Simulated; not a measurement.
# Au3LuB, HSE06: a self-consistent calculation at fixed positions

Program: an electronic-structure code (development build), plane waves with its own PAW datasets. The cell is a known structure type with other elements put in, at an estimated volume. It was generated, and needn't be a real material.

## Input

Lengths are in Å, energies in eV and positions fractional. Keys for the starting density, mixing and convergence are left out.

```yaml
crystal:
  lattice:
    - [4.249088, 0.0, 0.0]
    - [0.0, 4.249088, 0.0]
    - [0.0, 0.0, 4.249088]
  atoms:
    - { symbol: Au, position: [0.0, 0.5, 0.5] }
    - { symbol: Au, position: [0.5, 0.0, 0.5] }
    - { symbol: Au, position: [0.5, 0.5, 0.0] }
    - { symbol: Lu, position: [0.0, 0.0, 0.0] }
    - { symbol: B, position: [0.5, 0.5, 0.5] }
kpoints:
  mp_grid: { grid: [3, 3, 3], shift: [0, 0, 0] }
magnetization:
  spin_polarized: false
scf:
  occupations: { method: fermi_dirac, width: 0.0218 }
hamiltonian:
  pseudopotentials: { kind: paw }
  xc: hse06
basis:
  ecutwfc: 420
```

## Result

The hybrid ran on the mesh above. Its free energy and density were then corrected to a 4×4×4 mesh, by adding the change that a PBE run showed between the two meshes.

- Free energy: -54344.8731 eV per cell, -10868.9746 eV per atom (its zero depends on the PAW datasets)
- Valence electrons: 85
- k-points at the start of the run: 4
- Spin: not polarised

Electrons near each atom are the smooth valence density's integral over a sphere (radii in Å: Au 1.40, Lu 1.40, B 1.15). The spheres may overlap, only waves up to 11 Å⁻¹ are summed, and the values aren't ionic charges.

| Atom | Electrons |
|---|---|
| Au 1 | 18.24 |
| Au 2 | 18.24 |
| Au 3 | 18.24 |
| Lu 4 | 22.83 |
| B 5 | 3.47 |

Long-wave Fourier components of the smooth valence density, as its integral over the cell times exp(-iG·r), in electrons:

| h k l | d, Å | Re | Im |
|---|---|---|---|
| 0 0 1 | 4.249 | 3.31 | 0.00 |
| 0 1 0 | 4.249 | 3.31 | 0.00 |
| 1 0 0 | 4.249 | 3.31 | 0.00 |
| 0 1 1 | 3.005 | 6.76 | 0.00 |
| 0 1 -1 | 3.005 | 6.76 | 0.00 |
| 1 0 1 | 3.005 | 6.76 | 0.00 |
| 1 0 -1 | 3.005 | 6.76 | 0.00 |
| 1 1 0 | 3.005 | 6.76 | 0.00 |
| 1 -1 0 | 3.005 | 6.76 | 0.00 |
| 1 1 1 | 2.453 | 42.5 | 0.00 |
| 1 1 -1 | 2.453 | 42.5 | 0.00 |
| 1 -1 1 | 2.453 | 42.5 | 0.00 |
| 1 -1 -1 | 2.453 | 42.5 | 0.00 |
| 0 0 2 | 2.124 | 37.2 | 0.00 |

This state isn't known to be the ground state.
